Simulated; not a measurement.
# HgSnCu2S4, r2SCAN: a self-consistent calculation at fixed positions

Program: an electronic-structure code (development build), plane waves with its own PAW datasets. The cell matches entry 2312276 of the Crystallography Open Database, at 1.025 times its volume per atom.

## Input

Lengths are in Å, energies in eV and positions fractional. Keys for the starting density, mixing and convergence are left out.

```yaml
crystal:
  lattice:
    - [-2.8129431, 2.8129431, 5.47484893]
    - [2.8129431, -2.8129431, 5.47484893]
    - [2.8129431, 2.8129431, -5.47484893]
  atoms:
    - { symbol: Hg, position: [0.0, 0.0, 0.0] }
    - { symbol: Sn, position: [0.5, 0.5, 0.0] }
    - { symbol: Cu, position: [0.25, 0.75, 0.5] }
    - { symbol: Cu, position: [0.75, 0.25, 0.5] }
    - { symbol: S, position: [0.60342, 0.60342, 0.4804] }
    - { symbol: S, position: [0.39658, 0.87698, 0.0] }
    - { symbol: S, position: [0.12302, 0.12302, 0.5196] }
    - { symbol: S, position: [0.87698, 0.39658, 0.0] }
kpoints:
  mp_grid: { grid: [4, 4, 5], shift: [0.5, 0.5, 0.0] }
magnetization:
  spin_polarized: true
scf:
  occupations: { method: fermi_dirac }
hamiltonian:
  pseudopotentials: { kind: paw }
  xc: r2scan
total_charge: -1
basis:
  ecutwfc: 500
```

## Result

- Free energy: -36745.8097 eV per cell, -4593.2262 eV per atom (its zero depends on the PAW datasets)
- Energy extrapolated to zero smearing: -36745.7670 eV per cell
- Valence electrons: 97
- k-points at the start of the run: 26
- Spin: collinear, with every site's spin moment under 0.01 μB

Electrons near each atom are the smooth valence density's integral over a sphere (radii in Å: Hg 1.40, Sn 1.40, Cu 1.40, S 1.32). The spheres may overlap, only waves up to 11 Å⁻¹ are summed, and the values aren't ionic charges.

| Atom | Electrons |
|---|---|
| Hg 1 | 18.67 |
| Sn 2 | 12.43 |
| Cu 3 | 18.68 |
| Cu 4 | 18.68 |
| S 5 | 5.50 |
| S 6 | 5.50 |
| S 7 | 5.50 |
| S 8 | 5.50 |

Long-wave Fourier components of the smooth valence density, as its integral over the cell times exp(-iG·r), in electrons:

| h k l | d, Å | Re | Im |
|---|---|---|---|
| 1 1 -1 | 5.475 | -9.00 | 0.00 |
| 0 1 0 | 5.004 | 4.83 | 0.00 |
| 0 1 -1 | 5.004 | 4.83 | 0.00 |
| 1 0 0 | 5.004 | 4.83 | 0.00 |
| 1 0 -1 | 5.004 | 4.83 | 0.00 |
| 0 0 1 | 3.978 | -7.38 | 0.00 |
| 1 -1 0 | 3.978 | -7.38 | 0.00 |
| 0 2 -1 | 3.218 | 51.8 | 11.7 |
| 1 1 0 | 3.218 | 51.8 | -11.7 |
| 1 1 -2 | 3.218 | 51.8 | -11.7 |
| 2 0 -1 | 3.218 | 51.8 | 11.7 |
| 1 2 -1 | 3.062 | 5.08 | 0.00 |
| 1 2 -2 | 3.062 | 5.08 | 0.00 |
| 2 1 -1 | 3.062 | 5.08 | 0.00 |

This state isn't known to be the ground state.
